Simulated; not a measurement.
# Sm2S4Rb2, PBE: a self-consistent calculation at fixed positions

Program: an electronic-structure code (development build), plane waves with its own PAW datasets. The cell is strained, with displaced atoms. It was generated, and needn't be a real material.

## Input

Lengths are in Å, energies in eV and positions fractional. Keys for the starting density, mixing and convergence are left out.

```yaml
crystal:
  lattice:
    - [5.842179, 3.33086, 0.202356]
    - [-2.057432, 3.521454, 0.013001]
    - [0.229307, -2.187609, 7.60742]
  atoms:
    - { symbol: Sm, position: [0.265694, 0.75539, 0.507494] }
    - { symbol: Sm, position: [0.758858, 0.266223, 0.504012] }
    - { symbol: S, position: [0.119605, 0.358946, 0.703015] }
    - { symbol: S, position: [0.614641, 0.837832, 0.693589] }
    - { symbol: S, position: [0.386783, 0.155278, 0.309053] }
    - { symbol: S, position: [0.895945, 0.641346, 0.294985] }
    - { symbol: Rb, position: [0.997062, 0.021551, 0.003698] }
    - { symbol: Rb, position: [0.496081, 0.496126, 0.999861] }
kpoints:
  mp_grid: { grid: [3, 5, 3], shift: [0.0, 0.5, 0.0] }
magnetization:
  spin_polarized: false
scf:
  occupations: { method: fermi_dirac }
  lower_state_search: "off"
hamiltonian:
  pseudopotentials: { kind: paw }
  xc: pbe
basis:
  ecutwfc: 420
```

## Result

- Free energy: -26636.8308 eV per cell, -3329.6039 eV per atom (its zero depends on the PAW datasets)
- Energy extrapolated to zero smearing: -26636.0644 eV per cell
- Valence electrons: 74
- k-points at the start of the run: 23
- Spin: not polarised

Electrons near each atom are the smooth valence density's integral over a sphere (radii in Å: Sm 1.40, S 1.32, Rb 1.40). The spheres may overlap, only waves up to 11 Å⁻¹ are summed, and the values aren't ionic charges.

| Atom | Electrons |
|---|---|
| Sm 1 | 13.75 |
| Sm 2 | 13.72 |
| S 3 | 5.40 |
| S 4 | 5.44 |
| S 5 | 5.40 |
| S 6 | 5.37 |
| Rb 7 | 7.50 |
| Rb 8 | 7.49 |

Long-wave Fourier components of the smooth valence density, as its integral over the cell times exp(-iG·r), in electrons:

| h k l | d, Å | Re | Im |
|---|---|---|---|
| 0 0 1 | 7.638 | -19.9 | 0.84 |
| 1 0 0 | 6.702 | -0.48 | -0.36 |
| 1 0 -1 | 5.273 | 0.70 | 0.59 |
| 1 0 1 | 4.831 | 1.33 | -0.39 |
| 0 1 0 | 3.947 | -1.50 | -0.73 |
| 0 1 -1 | 3.933 | 1.17 | -0.61 |
| 0 0 2 | 3.819 | 19.8 | -1.75 |
| 1 0 -2 | 3.451 | -1.06 | 0.32 |
| 1 -1 0 | 3.450 | -8.61 | 0.91 |
| 1 1 -1 | 3.412 | -8.27 | 1.87 |
| 1 -1 1 | 3.373 | 16.1 | 0.24 |
| 1 1 0 | 3.354 | 15.9 | -2.89 |
| 2 0 0 | 3.351 | -7.28 | 3.23 |
| 1 0 2 | 3.199 | -0.74 | -0.03 |

This state isn't known to be the ground state.
